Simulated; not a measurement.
# V3AlB4, r2SCAN: a self-consistent calculation at fixed positions

Program: an electronic-structure code (development build), plane waves with its own PAW datasets. The cell is a known structure type with other elements put in, at an estimated volume. It was generated, and needn't be a real material.

## Input

Lengths are in Å, energies in eV and positions fractional. Keys for the starting density, mixing and convergence are left out.

```yaml
crystal:
  lattice:
    - [2.9652985, 0.0, 0.0]
    - [0.0, 2.98757085, 0.0]
    - [0.0, 0.0, 8.080327]
  atoms:
    - { symbol: V, position: [0.5, 0.0, 0.0] }
    - { symbol: V, position: [0.0, 0.0, 0.29923] }
    - { symbol: V, position: [0.0, 0.0, 0.70077] }
    - { symbol: Al, position: [0.5, 0.5, 0.5] }
    - { symbol: B, position: [0.0, 0.5, 0.1077] }
    - { symbol: B, position: [0.0, 0.5, 0.8923] }
    - { symbol: B, position: [0.5, 0.5, 0.2214] }
    - { symbol: B, position: [0.5, 0.5, 0.7786] }
kpoints:
  mp_grid: { grid: [6, 6, 3], shift: [0.0, 0.0, 0.5] }
magnetization:
  spin_polarized: false
scf:
  occupations: { method: cold, width: 0.0835 }
  lower_state_search: "off"
hamiltonian:
  pseudopotentials: { kind: paw }
  xc: r2scan
basis:
  ecutwfc: 500
```

## Result

- Free energy: -9923.4942 eV per cell, -1240.4368 eV per atom (its zero depends on the PAW datasets)
- Energy extrapolated to zero smearing: -9923.4930 eV per cell
- Valence electrons: 54
- k-points at the start of the run: 32
- Spin: not polarised

Electrons near each atom are the smooth valence density's integral over a sphere (radii in Å: V 1.40, Al 1.40, B 1.15). The spheres may overlap, only waves up to 11 Å⁻¹ are summed, and the values aren't ionic charges.

| Atom | Electrons |
|---|---|
| V 1 | 12.98 |
| V 2 | 12.96 |
| V 3 | 12.96 |
| Al 4 | 2.63 |
| B 5 | 3.65 |
| B 6 | 3.65 |
| B 7 | 3.49 |
| B 8 | 3.49 |

Long-wave Fourier components of the smooth valence density, as its integral over the cell times exp(-iG·r), in electrons:

| h k l | d, Å | Re | Im |
|---|---|---|---|
| 0 0 1 | 8.080 | 7.46 | 0.00 |
| 0 0 2 | 4.040 | -8.01 | 0.00 |
| 0 1 0 | 2.988 | 18.9 | 0.00 |
| 1 0 0 | 2.965 | 7.85 | 0.00 |
| 0 1 1 | 2.802 | 1.07 | 0.00 |
| 0 1 -1 | 2.802 | 1.07 | 0.00 |
| 1 0 1 | 2.784 | -10.8 | 0.00 |
| 1 0 -1 | 2.784 | -10.8 | 0.00 |
| 0 0 3 | 2.693 | 17.3 | 0.00 |
| 0 1 2 | 2.402 | -3.10 | 0.00 |
| 0 1 -2 | 2.402 | -3.10 | 0.00 |
| 1 0 2 | 2.390 | -16.0 | 0.00 |
| 1 0 -2 | 2.390 | -16.0 | 0.00 |
| 1 1 0 | 2.105 | 5.84 | 0.00 |

This state isn't known to be the ground state.
